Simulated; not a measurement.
# Al2F10Mn2, PBE: a self-consistent calculation at fixed positions

Program: an electronic-structure code (development build), plane waves with its own PAW datasets. The cell is a slab in vacuum. It was generated, and needn't be a real material.

## Input

Lengths are in Å, energies in eV and positions fractional. Keys for the starting density, mixing and convergence are left out.

```yaml
crystal:
  lattice:
    - [3.580107, 0.0, 0.0]
    - [1.790117, 10.73937, 0.0]
    - [0.0, 0.0, 20.59055239]
  atoms:
    - { symbol: Al, position: [0.142252, 0.406043, 0.56707833] }
    - { symbol: Al, position: [0.417748, 0.852562, 0.49098109] }
    - { symbol: F, position: [0.797899, 0.142412, 0.43608317] }
    - { symbol: F, position: [0.402253, 0.899139, 0.41281068] }
    - { symbol: F, position: [0.09771, 0.575716, 0.581861] }
    - { symbol: F, position: [0.521091, 0.695705, 0.47239519] }
    - { symbol: F, position: [0.566894, 0.414864, 0.56283113] }
    - { symbol: F, position: [0.885036, 0.851757, 0.50391782] }
    - { symbol: F, position: [0.217342, 0.256277, 0.53298682] }
    - { symbol: F, position: [0.336056, 0.021046, 0.52198248] }
    - { symbol: F, position: [0.116462, 0.455892, 0.47045494] }
    - { symbol: F, position: [0.41007, 0.807929, 0.58718932] }
    - { symbol: Mn, position: [0.735477, 0.120256, 0.53108586] }
    - { symbol: Mn, position: [0.509215, 0.541767, 0.42320734] }
kpoints:
  mp_grid: { grid: [5, 2, 1], shift: [0.0, 0.5, 0.0] }
magnetization:
  spin_polarized: false
scf:
  occupations: { method: methfessel_paxton, width: 0.0659 }
  lower_state_search: "off"
hamiltonian:
  pseudopotentials: { kind: paw }
  xc: pbe
efield:
  axis: 3
  dipole_correction: true
  amplitude: -0.091
basis:
  ecutwfc: 420
```

## Result

- Free energy: -16952.8874 eV per cell, -1210.9205 eV per atom (its zero depends on the PAW datasets)
- Energy extrapolated to zero smearing: -16952.8847 eV per cell
- Valence electrons: 106
- k-points at the start of the run: 5
- Spin: not polarised

Electrons near each atom are the smooth valence density's integral over a sphere (radii in Å: Al 1.40, F 0.96, Mn 1.40). The spheres may overlap, only waves up to 11 Å⁻¹ are summed, and the values aren't ionic charges.

| Atom | Electrons |
|---|---|
| Al 1 | 4.54 |
| Al 2 | 4.85 |
| F 3 | 6.55 |
| F 4 | 6.76 |
| F 5 | 6.66 |
| F 6 | 6.76 |
| F 7 | 6.86 |
| F 8 | 6.83 |
| F 9 | 6.74 |
| F 10 | 6.72 |
| F 11 | 6.68 |
| F 12 | 6.60 |
| Mn 13 | 14.15 |
| Mn 14 | 13.93 |

Long-wave Fourier components of the smooth valence density, as its integral over the cell times exp(-iG·r), in electrons:

| h k l | d, Å | Re | Im |
|---|---|---|---|
| 0 0 1 | 20.591 | -98.4 | 0.46 |
| 0 1 0 | 10.739 | -1.62 | 2.13 |
| 0 0 2 | 10.295 | 77.7 | -1.19 |
| 0 1 1 | 9.522 | 2.86 | 0.52 |
| 0 1 -1 | 9.522 | -2.16 | -1.96 |
| 0 1 2 | 7.432 | -2.10 | -5.82 |
| 0 1 -2 | 7.432 | 8.28 | 0.05 |
| 0 0 3 | 6.864 | -49.5 | 2.39 |
| 0 1 3 | 5.783 | 0.38 | 12.4 |
| 0 1 -3 | 5.783 | -15.8 | 1.71 |
| 0 2 0 | 5.370 | 12.9 | -7.45 |
| 0 2 1 | 5.196 | -13.4 | 2.01 |
| 0 2 -1 | 5.196 | -9.38 | 12.8 |
| 0 0 4 | 5.148 | 21.0 | -4.10 |

This state isn't known to be the ground state.
